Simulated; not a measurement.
# Dy2Cs2Te6B2, a composed functional: a self-consistent calculation at fixed positions

Program: an electronic-structure code (development build), plane waves with its own PAW datasets. The cell is a known structure type with other elements put in, then strained and with its atoms displaced. It was generated, and needn't be a real material.

## Input

Lengths are in Å, energies in eV and positions fractional. Keys for the starting density, mixing and convergence are left out.

```yaml
crystal:
  lattice:
    - [4.273054, 0.00176, 0.111915]
    - [2.133167, -8.111361, 0.18671]
    - [-0.295769, 0.180949, -11.387361]
  atoms:
    - { symbol: Dy, position: [0.983696, 0.999193, 0.99485] }
    - { symbol: Dy, position: [0.967112, 0.9982, 0.51976] }
    - { symbol: Cs, position: [0.722133, 0.496743, 0.732481] }
    - { symbol: Cs, position: [0.341861, 0.460169, 0.278259] }
    - { symbol: Te, position: [0.427685, 0.240574, 0.93612] }
    - { symbol: Te, position: [0.719714, 0.75755, 0.442694] }
    - { symbol: Te, position: [0.562645, 0.774848, 0.058114] }
    - { symbol: Te, position: [0.410382, 0.222433, 0.548597] }
    - { symbol: Te, position: [0.049941, 0.883436, 0.758637] }
    - { symbol: Te, position: [0.941334, 0.109314, 0.223436] }
    - { symbol: B, position: [0.464758, 0.062398, 0.744114] }
    - { symbol: B, position: [0.585364, 0.909287, 0.241945] }
kpoints:
  mp_grid: { grid: [4, 3, 2], shift: [0.0, 0.0, 0.5] }
magnetization:
  spin_polarized: false
scf:
  occupations: { method: fermi_dirac }
  lower_state_search: "off"
hamiltonian:
  pseudopotentials: { kind: paw }
  xc: { exchange: { slater: 0.69, rpw86: 0.31 }, correlation: pbesol }
basis:
  ecutwfc: 420
```

## Result

- Free energy: -73410.4945 eV per cell, -6117.5412 eV per atom (its zero depends on the PAW datasets)
- Energy extrapolated to zero smearing: -73409.6981 eV per cell
- Valence electrons: 160
- k-points at the start of the run: 12
- Spin: not polarised

Electrons near each atom are the smooth valence density's integral over a sphere (radii in Å: Dy 1.40, Cs 1.40, Te 1.40, B 1.15). The spheres may overlap, only waves up to 11 Å⁻¹ are summed, and the values aren't ionic charges.

| Atom | Electrons |
|---|---|
| Dy 1 | 18.15 |
| Dy 2 | 18.14 |
| Cs 3 | 6.67 |
| Cs 4 | 6.67 |
| Te 5 | 14.15 |
| Te 6 | 14.21 |
| Te 7 | 14.21 |
| Te 8 | 14.25 |
| Te 9 | 14.17 |
| Te 10 | 14.15 |
| B 11 | 2.19 |
| B 12 | 2.21 |

Long-wave Fourier components of the smooth valence density, as its integral over the cell times exp(-iG·r), in electrons:

| h k l | d, Å | Re | Im |
|---|---|---|---|
| 0 0 1 | 11.371 | 0.67 | 2.97 |
| 0 1 0 | 8.109 | 55.5 | -0.75 |
| 0 1 -1 | 6.705 | 2.14 | -3.02 |
| 0 1 1 | 6.505 | 6.53 | 1.87 |
| 0 0 2 | 5.686 | 31.6 | -3.76 |
| 0 1 -2 | 4.727 | 25.2 | 8.10 |
| 0 1 2 | 4.587 | 22.7 | -7.29 |
| 1 0 0 | 4.130 | 11.7 | 11.2 |
| 1 1 0 | 4.126 | 19.2 | 13.4 |
| 0 2 0 | 4.055 | -0.77 | 2.79 |
| 1 1 -1 | 3.954 | 20.5 | -11.9 |
| 1 0 -1 | 3.936 | -14.4 | -7.72 |
| 0 2 -1 | 3.858 | 14.1 | 0.35 |
| 1 0 1 | 3.830 | 4.82 | -4.31 |

This state isn't known to be the ground state.
